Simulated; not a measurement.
# SrP2O8, r2SCAN: a self-consistent calculation at fixed positions

Program: an electronic-structure code (development build), plane waves with its own PAW datasets. The cell is a crystal's, with a point defect. It was generated, and needn't be a real material.

## Input

Lengths are in Å, energies in eV and positions fractional. Keys for the starting density, mixing and convergence are left out.

```yaml
crystal:
  lattice:
    - [-3.695216, 3.471473, 3.08085]
    - [3.639741, -3.543632, 3.09993]
    - [3.682244, 3.53066, -3.163372]
  atoms:
    - { symbol: Sr, position: [0.136951, 0.888208, 0.257191] }
    - { symbol: P, position: [0.605534, 0.365455, 0.242088] }
    - { symbol: P, position: [0.309978, 0.597309, 0.716934] }
    - { symbol: O, position: [0.257584, 0.188351, 0.029295] }
    - { symbol: O, position: [0.198248, 0.64648, 0.900973] }
    - { symbol: O, position: [0.680801, 0.263462, 0.464492] }
    - { symbol: O, position: [0.285415, 0.300789, 0.602688] }
    - { symbol: O, position: [0.677373, 0.806108, 0.912456] }
    - { symbol: O, position: [0.777843, 0.713955, 0.420649] }
    - { symbol: O, position: [0.37086, 0.791467, 0.571773] }
    - { symbol: O, position: [0.796893, 0.364937, 0.081878] }
kpoints:
  mp_grid: { grid: [4, 4, 4], shift: [0.5, 0.5, 0.0] }
magnetization:
  spin_polarized: false
scf:
  occupations: { method: fermi_dirac, width: 0.0206 }
  lower_state_search: "off"
hamiltonian:
  pseudopotentials: { kind: paw }
  xc: r2scan
basis:
  ecutwfc: 500
```

## Result

- Free energy: -9616.2505 eV per cell, -874.2046 eV per atom (its zero depends on the PAW datasets)
- Energy extrapolated to zero smearing: -9616.2380 eV per cell
- Valence electrons: 68
- k-points at the start of the run: 32
- Spin: not polarised

Electrons near each atom are the smooth valence density's integral over a sphere (radii in Å: Sr 1.40, P 1.39, O 0.95). The spheres may overlap, only waves up to 11 Å⁻¹ are summed, and the values aren't ionic charges.

| Atom | Electrons |
|---|---|
| Sr 1 | 8.17 |
| P 2 | 7.65 |
| P 3 | 8.51 |
| O 4 | 5.63 |
| O 5 | 5.84 |
| O 6 | 5.65 |
| O 7 | 5.66 |
| O 8 | 5.50 |
| O 9 | 5.60 |
| O 10 | 5.69 |
| O 11 | 5.56 |

Long-wave Fourier components of the smooth valence density, as its integral over the cell times exp(-iG·r), in electrons:

| h k l | d, Å | Re | Im |
|---|---|---|---|
| 1 -1 0 | 5.070 | -0.98 | -7.86 |
| 0 0 1 | 5.050 | -0.98 | -2.99 |
| 1 0 -1 | 4.764 | -3.56 | 4.65 |
| 0 1 -1 | 4.688 | 4.73 | 3.60 |
| 0 1 0 | 4.681 | -3.87 | 4.09 |
| 1 0 0 | 4.579 | -4.30 | -5.56 |
| 1 -1 -1 | 3.660 | 16.5 | 2.22 |
| 1 -1 1 | 3.500 | -16.3 | 1.40 |
| 1 1 -1 | 3.089 | 1.44 | 4.26 |
| 1 0 -2 | 2.900 | 4.67 | 2.64 |
| 2 -1 -1 | 2.881 | -9.26 | -2.52 |
| 1 -2 0 | 2.870 | 12.9 | -0.29 |
| 0 1 -2 | 2.842 | 11.2 | -5.99 |
| 0 1 1 | 2.838 | -4.06 | -3.79 |

This state isn't known to be the ground state.
